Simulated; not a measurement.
# Dy4N4, r2SCAN: a self-consistent calculation at fixed positions

Program: an electronic-structure code (development build), plane waves with its own PAW datasets. The cell is strained, with displaced atoms. It was generated, and needn't be a real material.

## Input

Lengths are in Å, energies in eV and positions fractional. Keys for the starting density, mixing and convergence are left out.

```yaml
crystal:
  lattice:
    - [-2.350053, 2.379386, 4.798472]
    - [2.434887, -2.455916, 4.879155]
    - [2.454532, 2.479712, 0.002076]
  atoms:
    - { symbol: Dy, position: [0.004441, 0.999866, 0.03084] }
    - { symbol: Dy, position: [0.997087, 0.496612, 0.468262] }
    - { symbol: Dy, position: [0.543511, 0.974167, 0.52272] }
    - { symbol: Dy, position: [0.50634, 0.504093, 0.012535] }
    - { symbol: "N", position: [0.2065, 0.293046, 0.985066] }
    - { symbol: "N", position: [0.255892, 0.783433, 0.521309] }
    - { symbol: "N", position: [0.767782, 0.229719, 0.464317] }
    - { symbol: "N", position: [0.740419, 0.744149, 0.953613] }
kpoints:
  mp_grid: { grid: [3, 3, 5], shift: [0.5, 0.5, 0.5] }
magnetization:
  spin_polarized: false
scf:
  occupations: { method: fermi_dirac }
hamiltonian:
  pseudopotentials: { kind: paw }
  xc: r2scan
basis:
  ecutwfc: 500
```

## Result

- Free energy: -44005.5362 eV per cell, -5500.6920 eV per atom (its zero depends on the PAW datasets)
- Energy extrapolated to zero smearing: -44005.0969 eV per cell
- Valence electrons: 100
- k-points at the start of the run: 23
- Spin: not polarised

Electrons near each atom are the smooth valence density's integral over a sphere (radii in Å: Dy 1.40, N 1.02). The spheres may overlap, only waves up to 11 Å⁻¹ are summed, and the values aren't ionic charges.

| Atom | Electrons |
|---|---|
| Dy 1 | 18.07 |
| Dy 2 | 18.09 |
| Dy 3 | 18.12 |
| Dy 4 | 17.95 |
| N 5 | 4.85 |
| N 6 | 4.85 |
| N 7 | 4.91 |
| N 8 | 4.97 |

Long-wave Fourier components of the smooth valence density, as its integral over the cell times exp(-iG·r), in electrons:

| h k l | d, Å | Re | Im |
|---|---|---|---|
| 0 1 0 | 5.627 | -0.05 | 2.94 |
| 1 0 0 | 5.503 | 1.97 | 5.20 |
| 1 1 0 | 4.838 | -0.05 | -1.86 |
| 0 0 1 | 3.489 | 0.06 | -3.38 |
| 1 -1 0 | 3.400 | 0.85 | 7.64 |
| 0 1 -1 | 2.975 | -0.13 | -4.09 |
| 1 0 1 | 2.959 | 0.04 | -9.01 |
| 0 1 1 | 2.955 | -4.73 | 1.28 |
| 1 2 0 | 2.941 | 3.51 | 0.49 |
| 1 0 -1 | 2.934 | -0.13 | 2.33 |
| 2 1 0 | 2.888 | -1.86 | -4.67 |
| 1 1 1 | 2.832 | 34.3 | -5.72 |
| 1 1 -1 | 2.828 | 34.7 | 2.68 |
| 0 2 0 | 2.813 | 35.0 | 5.75 |

This state isn't known to be the ground state.
